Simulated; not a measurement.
# Y8As6, r2SCAN: a self-consistent calculation at fixed positions

Program: an electronic-structure code (development build), plane waves with its own PAW datasets. The cell is a known structure type with other elements put in, then strained and with its atoms displaced. It was generated, and needn't be a real material.

## Input

Lengths are in Å, energies in eV and positions fractional. Keys for the starting density, mixing and convergence are left out.

```yaml
crystal:
  lattice:
    - [-4.173199, 4.279695, 4.3738]
    - [4.187214, -4.308027, 4.416146]
    - [4.268339, 4.403166, -4.402132]
  atoms:
    - { symbol: "Y", position: [0.147201, 0.158725, 0.154029] }
    - { symbol: "Y", position: [0.849121, 0.503962, 0.004629] }
    - { symbol: "Y", position: [0.512425, 0.011364, 0.351143] }
    - { symbol: "Y", position: [0.997921, 0.856608, 0.488081] }
    - { symbol: "Y", position: [0.351234, 0.504691, 0.999004] }
    - { symbol: "Y", position: [0.637907, 0.64083, 0.641955] }
    - { symbol: "Y", position: [0.001604, 0.363339, 0.498477] }
    - { symbol: "Y", position: [0.494571, 0.993564, 0.84177] }
    - { symbol: As, position: [0.246809, 0.625086, 0.373175] }
    - { symbol: As, position: [0.368922, 0.241488, 0.620274] }
    - { symbol: As, position: [0.758538, 0.881366, 0.131345] }
    - { symbol: As, position: [0.121886, 0.748684, 0.872923] }
    - { symbol: As, position: [0.625896, 0.37318, 0.24917] }
    - { symbol: As, position: [0.861853, 0.117279, 0.737451] }
kpoints:
  mp_grid: { grid: [3, 3, 3], shift: [0.0, 0.5, 0.0] }
magnetization:
  spin_polarized: false
scf:
  occupations: { method: fermi_dirac, width: 0.0464 }
  lower_state_search: "off"
hamiltonian:
  pseudopotentials: { kind: paw }
  xc: r2scan
basis:
  ecutwfc: 500
```

## Result

- Free energy: -60085.1246 eV per cell, -4291.7946 eV per atom (its zero depends on the PAW datasets)
- Energy extrapolated to zero smearing: -60085.0786 eV per cell
- Valence electrons: 178
- k-points at the start of the run: 14
- Spin: not polarised

Electrons near each atom are the smooth valence density's integral over a sphere (radii in Å: Y 1.40, As 1.40). The spheres may overlap, only waves up to 11 Å⁻¹ are summed, and the values aren't ionic charges.

| Atom | Electrons |
|---|---|
| Y 1 | 8.92 |
| Y 2 | 8.93 |
| Y 3 | 8.95 |
| Y 4 | 8.96 |
| Y 5 | 8.91 |
| Y 6 | 8.92 |
| Y 7 | 8.96 |
| Y 8 | 8.93 |
| As 9 | 14.32 |
| As 10 | 14.30 |
| As 11 | 14.32 |
| As 12 | 14.27 |
| As 13 | 14.31 |
| As 14 | 14.28 |

Long-wave Fourier components of the smooth valence density, as its integral over the cell times exp(-iG·r), in electrons:

| h k l | d, Å | Re | Im |
|---|---|---|---|
| 0 1 -1 | 6.197 | -0.32 | 0.57 |
| 1 0 0 | 6.156 | 0.33 | 0.80 |
| 0 0 1 | 6.125 | -2.64 | -1.73 |
| 0 1 0 | 6.103 | 0.43 | -0.16 |
| 1 0 -1 | 6.083 | -0.79 | 1.66 |
| 1 -1 0 | 5.990 | -0.90 | 0.17 |
| 1 1 -1 | 4.395 | -0.66 | 0.17 |
| 1 -1 1 | 4.341 | 0.00 | -1.97 |
| 1 -1 -1 | 4.227 | 0.11 | 0.71 |
| 1 1 -2 | 3.575 | -4.29 | -20.4 |
| 0 1 -2 | 3.568 | 6.45 | 20.0 |
| 1 1 0 | 3.567 | 6.24 | 22.3 |
| 1 0 1 | 3.557 | 7.18 | 17.2 |
| 0 2 -1 | 3.555 | -8.41 | 19.2 |

This state isn't known to be the ground state.
